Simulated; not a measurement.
# GdSm, PBE: a self-consistent calculation at fixed positions

Program: an electronic-structure code (development build), plane waves with its own PAW datasets. The cell is a known structure type with other elements put in, at an estimated volume. It was generated, and needn't be a real material.

## Input

Lengths are in Å, energies in eV and positions fractional. Keys for the starting density, mixing and convergence are left out.

```yaml
crystal:
  lattice:
    - [0.0, 3.08478688, 3.08478688]
    - [3.08478688, 0.0, 3.08478688]
    - [3.08478688, 3.08478688, 0.0]
  atoms:
    - { symbol: Gd, position: [0.0, 0.0, 0.0] }
    - { symbol: Sm, position: [0.5, 0.5, 0.5] }
kpoints:
  mp_grid: { grid: [5, 5, 5], shift: [0.0, 0.0, 0.0] }
magnetization:
  spin_polarized: true
scf:
  occupations: { method: fermi_dirac }
hamiltonian:
  pseudopotentials: { kind: paw }
  xc: pbe
basis:
  ecutwfc: 420
```

## Result

- Free energy: -17575.5773 eV per cell, -8787.7886 eV per atom (its zero depends on the PAW datasets)
- Energy extrapolated to zero smearing: -17575.4526 eV per cell
- Valence electrons: 34
- k-points at the start of the run: 10
- Spin: collinear
- Total spin moment of the cell: about 14.0 μB

Electrons near each atom are the smooth valence density's integral over a sphere (radii in Å: Gd 1.40, Sm 1.40). The spheres may overlap, only waves up to 11 Å⁻¹ are summed, and the values aren't ionic charges. The spin moments are the program's own, from other spheres that don't overlap.

| Atom | Electrons | Spin moment, μB |
|---|---|---|
| Gd 1 | 15.94 | 7.38 |
| Sm 2 | 13.98 | 5.89 |

Long-wave Fourier components of the smooth valence density, as its integral over the cell times exp(-iG·r), in electrons:

| h k l | d, Å | Re | Im |
|---|---|---|---|
| 0 0 1 | 3.562 | 1.76 | 0.00 |
| 0 1 0 | 3.562 | 1.76 | 0.00 |
| 1 0 0 | 3.562 | 1.76 | 0.00 |
| 1 1 1 | 3.562 | 1.76 | 0.00 |
| 0 1 1 | 3.085 | 19.5 | 0.00 |
| 1 0 1 | 3.085 | 19.5 | 0.00 |
| 1 1 0 | 3.085 | 19.5 | 0.00 |
| 0 1 -1 | 2.181 | 13.4 | 0.00 |
| 1 0 -1 | 2.181 | 13.4 | 0.00 |
| 1 1 2 | 2.181 | 13.4 | 0.00 |
| 1 2 1 | 2.181 | 13.4 | 0.00 |
| 1 -1 0 | 2.181 | 13.4 | 0.00 |
| 2 1 1 | 2.181 | 13.4 | 0.00 |
| 0 1 2 | 1.860 | 1.25 | 0.00 |

This state isn't known to be the ground state. An open f shell has many self-consistent states, and a run often ends in a higher one.
